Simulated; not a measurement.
# Ge4Ca2Be4, a composed functional: a self-consistent calculation at fixed positions

Program: an electronic-structure code (development build), plane waves with its own PAW datasets. The cell matches entry 7222659 of the Crystallography Open Database, at 0.996 times its volume per atom.

## Input

Lengths are in Å, energies in eV and positions fractional. Keys for the starting density, mixing and convergence are left out.

```yaml
crystal:
  lattice:
    - [4.014659, 0.0, 0.0]
    - [0.0, 4.014659, 0.0]
    - [0.0, 0.0, 9.906821]
  atoms:
    - { symbol: Ge, position: [0.25, 0.25, 0.368] }
    - { symbol: Ge, position: [0.75, 0.75, 0.632] }
    - { symbol: Ca, position: [0.25, 0.25, 0.749] }
    - { symbol: Ca, position: [0.75, 0.75, 0.251] }
    - { symbol: Be, position: [0.25, 0.25, 0.108] }
    - { symbol: Be, position: [0.75, 0.75, 0.892] }
    - { symbol: Ge, position: [0.75, 0.25, 0.0] }
    - { symbol: Ge, position: [0.25, 0.75, 0.0] }
    - { symbol: Be, position: [0.75, 0.25, 0.5] }
    - { symbol: Be, position: [0.25, 0.75, 0.5] }
kpoints:
  mp_grid: { grid: [5, 5, 2], shift: [0.0, 0.0, 0.0] }
magnetization:
  spin_polarized: false
scf:
  occupations: { method: fermi_dirac }
  lower_state_search: "off"
hamiltonian:
  pseudopotentials: { kind: paw }
  xc: { exchange: r2scan, correlation: pbesol }
basis:
  ecutwfc: 500
```

## Result

- Free energy: -21261.1669 eV per cell, -2126.1167 eV per atom (its zero depends on the PAW datasets)
- Energy extrapolated to zero smearing: -21261.1369 eV per cell
- Valence electrons: 84
- k-points at the start of the run: 12
- Spin: not polarised

Electrons near each atom are the smooth valence density's integral over a sphere (radii in Å: Ge 1.40, Ca 1.40, Be 1.31). The spheres may overlap, only waves up to 11 Å⁻¹ are summed, and the values aren't ionic charges.

| Atom | Electrons |
|---|---|
| Ge 1 | 13.16 |
| Ge 2 | 13.16 |
| Ca 3 | 8.46 |
| Ca 4 | 8.46 |
| Be 5 | 2.16 |
| Be 6 | 2.16 |
| Ge 7 | 13.21 |
| Ge 8 | 13.21 |
| Be 9 | 1.83 |
| Be 10 | 1.83 |

Long-wave Fourier components of the smooth valence density, as its integral over the cell times exp(-iG·r), in electrons:

| h k l | d, Å | Re | Im |
|---|---|---|---|
| 0 0 1 | 9.907 | 7.78 | 0.00 |
| 0 0 2 | 4.953 | 9.51 | 0.00 |
| 0 1 1 | 3.721 | -4.21 | 0.00 |
| 0 1 -1 | 3.721 | 4.21 | 0.00 |
| 1 0 1 | 3.721 | -4.21 | 0.00 |
| 1 0 -1 | 3.721 | 4.21 | 0.00 |
| 0 0 3 | 3.302 | 34.9 | 0.00 |
| 0 1 2 | 3.119 | 18.4 | 0.00 |
| 0 1 -2 | 3.119 | -18.4 | 0.00 |
| 1 0 2 | 3.119 | 18.4 | 0.00 |
| 1 0 -2 | 3.119 | -18.4 | 0.00 |
| 1 1 0 | 2.839 | -10.5 | 0.00 |
| 1 -1 0 | 2.839 | 10.5 | 0.00 |
| 1 1 1 | 2.729 | 29.4 | 0.00 |

This state isn't known to be the ground state.
